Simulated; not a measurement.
# K2CdSe2O6, PBE: a self-consistent calculation at fixed positions

Program: an electronic-structure code (development build), plane waves with its own PAW datasets. The cell is disordered. It was generated, and needn't be a real material.

## Input

Lengths are in Å, energies in eV and positions fractional. Keys for the starting density, mixing and convergence are left out.

```yaml
crystal:
  lattice:
    - [6.975348, -0.902414, -0.160654]
    - [0.083798, 5.102477, 0.827975]
    - [0.53907, 0.152906, 5.474537]
  atoms:
    - { symbol: K, position: [0.211106, 0.648168, 0.328003] }
    - { symbol: K, position: [0.520944, 0.47237, 0.833899] }
    - { symbol: Cd, position: [0.563414, 0.080176, 0.432853] }
    - { symbol: Se, position: [0.118418, 0.113216, 0.903363] }
    - { symbol: Se, position: [0.819952, 0.75658, 0.122135] }
    - { symbol: O, position: [0.803106, 0.191969, 0.084903] }
    - { symbol: O, position: [0.174323, 0.10789, 0.500064] }
    - { symbol: O, position: [0.896904, 0.019062, 0.390626] }
    - { symbol: O, position: [0.915583, 0.410548, 0.784228] }
    - { symbol: O, position: [0.819723, 0.983118, 0.731762] }
    - { symbol: O, position: [0.811361, 0.432248, 0.474146] }
kpoints:
  mp_grid: { grid: [3, 4, 4], shift: [0.0, 0.5, 0.5] }
magnetization:
  spin_polarized: false
scf:
  occupations: { method: fermi_dirac }
  lower_state_search: "off"
hamiltonian:
  pseudopotentials: { kind: paw }
  xc: pbe
basis:
  ecutwfc: 420
```

## Result

- Free energy: -25654.1612 eV per cell, -2332.1965 eV per atom (its zero depends on the PAW datasets)
- Energy extrapolated to zero smearing: -25654.0535 eV per cell
- Valence electrons: 106
- k-points at the start of the run: 24
- Spin: not polarised

Electrons near each atom are the smooth valence density's integral over a sphere (radii in Å: K 1.40, Cd 1.40, Se 1.40, O 0.95). The spheres may overlap, only waves up to 11 Å⁻¹ are summed, and the values aren't ionic charges.

| Atom | Electrons |
|---|---|
| K 1 | 7.87 |
| K 2 | 7.88 |
| Cd 3 | 18.59 |
| Se 4 | 14.70 |
| Se 5 | 14.75 |
| O 6 | 5.37 |
| O 7 | 5.33 |
| O 8 | 5.30 |
| O 9 | 5.28 |
| O 10 | 5.36 |
| O 11 | 5.36 |

Long-wave Fourier components of the smooth valence density, as its integral over the cell times exp(-iG·r), in electrons:

| h k l | d, Å | Re | Im |
|---|---|---|---|
| 1 0 0 | 6.958 | 12.9 | 21.0 |
| 0 0 1 | 5.380 | -4.27 | -5.26 |
| 0 1 0 | 5.034 | 22.1 | -12.7 |
| 1 0 1 | 4.466 | 23.6 | 4.18 |
| 1 -1 0 | 4.357 | 7.19 | -1.03 |
| 0 1 1 | 4.104 | 5.68 | 2.34 |
| 1 0 -1 | 4.074 | 8.45 | -2.91 |
| 1 1 0 | 3.848 | -1.68 | 3.58 |
| 1 -1 -1 | 3.589 | 29.6 | -12.1 |
| 1 1 1 | 3.484 | 23.2 | -3.88 |
| 2 0 0 | 3.479 | -5.29 | -2.91 |
| 0 1 -1 | 3.359 | -21.2 | 11.4 |
| 1 -1 1 | 3.214 | 25.5 | 12.8 |
| 2 0 1 | 3.056 | -1.14 | 16.8 |

This state isn't known to be the ground state.
